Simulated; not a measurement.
# Gd3Pd3Cd3, PBE: a self-consistent calculation at fixed positions

Program: an electronic-structure code (development build), plane waves with its own PAW datasets. The cell is strained, with displaced atoms. It was generated, and needn't be a real material.

## Input

Lengths are in Å, energies in eV and positions fractional. Keys for the starting density, mixing and convergence are left out.

```yaml
crystal:
  lattice:
    - [3.823075, 6.685715, -0.057358]
    - [-3.843774, 6.697665, -0.01112]
    - [-0.023892, -0.020429, 4.043241]
  atoms:
    - { symbol: Gd, position: [0.606113, 0.40977, 0.949288] }
    - { symbol: Gd, position: [0.448883, 0.016096, 0.018664] }
    - { symbol: Gd, position: [0.024108, 0.548244, 0.980648] }
    - { symbol: Pd, position: [0.031799, 0.942941, 0.963461] }
    - { symbol: Pd, position: [0.661239, 0.658379, 0.56124] }
    - { symbol: Pd, position: [0.404071, 0.319584, 0.502507] }
    - { symbol: Cd, position: [0.256159, 0.740087, 0.430101] }
    - { symbol: Cd, position: [0.789764, 0.008979, 0.552461] }
    - { symbol: Cd, position: [0.022301, 0.227732, 0.527346] }
kpoints:
  mp_grid: { grid: [3, 3, 5], shift: [0.0, 0.0, 0.5] }
magnetization:
  spin_polarized: false
scf:
  occupations: { method: fermi_dirac }
  lower_state_search: "off"
hamiltonian:
  pseudopotentials: { kind: paw }
  xc: pbe
basis:
  ecutwfc: 420
```

## Result

- Free energy: -73661.9020 eV per cell, -8184.6558 eV per atom (its zero depends on the PAW datasets)
- Energy extrapolated to zero smearing: -73660.5656 eV per cell
- Valence electrons: 168
- k-points at the start of the run: 23
- Spin: not polarised

Electrons near each atom are the smooth valence density's integral over a sphere (radii in Å: Gd 1.40, Pd 1.40, Cd 1.40). The spheres may overlap, only waves up to 11 Å⁻¹ are summed, and the values aren't ionic charges.

| Atom | Electrons |
|---|---|
| Gd 1 | 15.93 |
| Gd 2 | 15.81 |
| Gd 3 | 15.80 |
| Pd 4 | 17.51 |
| Pd 5 | 17.28 |
| Pd 6 | 17.37 |
| Cd 7 | 18.91 |
| Cd 8 | 19.02 |
| Cd 9 | 18.79 |

Long-wave Fourier components of the smooth valence density, as its integral over the cell times exp(-iG·r), in electrons:

| h k l | d, Å | Re | Im |
|---|---|---|---|
| 1 1 0 | 6.691 | 16.5 | 5.41 |
| 0 1 0 | 6.661 | 6.45 | -1.59 |
| 1 0 0 | 6.643 | 3.99 | 0.67 |
| 0 0 1 | 4.043 | -20.3 | 14.0 |
| 1 2 0 | 3.861 | 13.0 | 17.1 |
| 2 1 0 | 3.850 | 12.7 | -9.10 |
| 1 -1 0 | 3.833 | 9.29 | -1.73 |
| 1 0 -1 | 3.478 | 20.3 | -5.92 |
| 1 1 -1 | 3.476 | -9.88 | 2.78 |
| 0 1 1 | 3.464 | 5.29 | 3.94 |
| 0 1 -1 | 3.448 | -5.64 | 4.58 |
| 1 1 1 | 3.445 | -7.20 | 2.20 |
| 1 0 1 | 3.430 | -12.6 | 1.81 |
| 2 2 0 | 3.346 | 8.78 | 12.1 |

This state isn't known to be the ground state.
